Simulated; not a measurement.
# OF2, BLYP: a self-consistent calculation at fixed positions

Program: an electronic-structure code (development build), plane waves with its own PAW datasets. The system is an isolated atom, molecule or cluster in a periodic box.

## Input

Lengths are in Å, energies in eV and positions fractional. Keys for the starting density, mixing and convergence are left out.

```yaml
crystal:
  lattice:
    - [12.080752, 0.0, 0.0]
    - [0.0, 12.080752, 0.0]
    - [0.0, 0.0, 12.080752]
  atoms:
    - { symbol: O, position: [0.5, 0.5, 0.5] }
    - { symbol: F, position: [0.5, 0.5, 0.603943137] }
    - { symbol: F, position: [0.5, 0.5, 0.396056863] }
kpoints:
  mp_grid: { grid: [1, 1, 1], shift: [0.0, 0.0, 0.0] }
magnetization:
  spin_polarized: false
scf:
  occupations: { method: fermi_dirac }
  lower_state_search: "off"
hamiltonian:
  pseudopotentials: { kind: paw }
  xc: blyp
basis:
  ecutwfc: 420
```

## Result

- Free energy: -2175.9272 eV per cell, -725.3091 eV per atom (its zero depends on the PAW datasets)
- Energy extrapolated to zero smearing: -2175.7375 eV per cell
- Valence electrons: 20
- k-points at the start of the run: 1
- Spin: not polarised

Electrons near each atom are the smooth valence density's integral over a sphere (radii in Å: O 0.95, F 0.96). The spheres may overlap, only waves up to 11 Å⁻¹ are summed, and the values aren't ionic charges.

| Atom | Electrons |
|---|---|
| O 1 | 6.42 |
| F 2 | 6.94 |
| F 3 | 6.94 |

Long-wave Fourier components of the smooth valence density, as its integral over the cell times exp(-iG·r), in electrons:

| h k l | d, Å | Re | Im |
|---|---|---|---|
| 0 0 1 | 12.081 | -16.7 | 0.00 |
| 0 1 0 | 12.081 | -19.6 | 0.00 |
| 1 0 0 | 12.081 | -19.6 | 0.00 |
| 0 1 1 | 8.542 | 16.4 | 0.00 |
| 0 1 -1 | 8.542 | 16.4 | 0.00 |
| 1 0 1 | 8.542 | 16.4 | 0.00 |
| 1 0 -1 | 8.542 | 16.4 | 0.00 |
| 1 1 0 | 8.542 | 19.2 | 0.00 |
| 1 -1 0 | 8.542 | 19.2 | 0.00 |
| 1 1 1 | 6.975 | -16.1 | 0.00 |
| 1 1 -1 | 6.975 | -16.1 | 0.00 |
| 1 -1 1 | 6.975 | -16.1 | 0.00 |
| 1 -1 -1 | 6.975 | -16.1 | 0.00 |
| 0 0 2 | 6.040 | 8.77 | 0.00 |

This state isn't known to be the ground state.
